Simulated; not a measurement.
# Ru4La2, PBE: a self-consistent calculation at fixed positions

Program: an electronic-structure code (development build), plane waves with its own PAW datasets. The cell is strained, with displaced atoms. It was generated, and needn't be a real material.

## Input

Lengths are in Å, energies in eV and positions fractional. Keys for the starting density, mixing and convergence are left out.

```yaml
crystal:
  lattice:
    - [0.049783, 3.771119, 3.790154]
    - [3.936387, -0.197816, 4.037753]
    - [3.729573, 3.811904, 0.008998]
  atoms:
    - { symbol: Ru, position: [0.615642, 0.622275, 0.61553] }
    - { symbol: Ru, position: [0.136987, 0.619153, 0.61892] }
    - { symbol: Ru, position: [0.636747, 0.629109, 0.12628] }
    - { symbol: Ru, position: [0.639163, 0.11856, 0.631743] }
    - { symbol: La, position: [0.987773, 0.006879, 0.002933] }
    - { symbol: La, position: [0.251183, 0.254633, 0.24041] }
kpoints:
  mp_grid: { grid: [4, 4, 4], shift: [0.0, 0.5, 0.5] }
magnetization:
  spin_polarized: false
scf:
  occupations: { method: fermi_dirac }
  lower_state_search: "off"
hamiltonian:
  pseudopotentials: { kind: paw }
  xc: pbe
basis:
  ecutwfc: 420
```

## Result

- Free energy: -36015.4538 eV per cell, -6002.5756 eV per atom (its zero depends on the PAW datasets)
- Energy extrapolated to zero smearing: -36015.3149 eV per cell
- Valence electrons: 86
- k-points at the start of the run: 32
- Spin: not polarised

Electrons near each atom are the smooth valence density's integral over a sphere (radii in Å: Ru 1.40, La 1.40). The spheres may overlap, only waves up to 11 Å⁻¹ are summed, and the values aren't ionic charges.

| Atom | Electrons |
|---|---|
| Ru 1 | 15.20 |
| Ru 2 | 15.18 |
| Ru 3 | 15.20 |
| Ru 4 | 15.15 |
| La 5 | 8.39 |
| La 6 | 8.40 |

Long-wave Fourier components of the smooth valence density, as its integral over the cell times exp(-iG·r), in electrons:

| h k l | d, Å | Re | Im |
|---|---|---|---|
| 0 1 0 | 4.717 | -11.3 | 11.0 |
| 1 1 1 | 4.411 | -14.2 | -7.99 |
| 0 0 1 | 4.391 | -11.2 | 10.4 |
| 1 0 0 | 4.335 | -10.8 | 11.7 |
| 1 1 0 | 3.898 | 0.75 | 0.52 |
| 1 0 1 | 3.883 | 1.23 | 0.12 |
| 0 1 1 | 3.800 | 2.16 | -0.41 |
| 0 1 -1 | 2.836 | 7.10 | -1.42 |
| 1 2 1 | 2.813 | 7.01 | -1.95 |
| 1 -1 0 | 2.768 | 6.85 | 2.61 |
| 2 1 1 | 2.673 | 6.16 | -3.76 |
| 1 1 2 | 2.666 | 6.37 | -1.25 |
| 1 0 -1 | 2.637 | 6.13 | 1.21 |
| 1 2 0 | 2.438 | 13.8 | 13.3 |

This state isn't known to be the ground state.
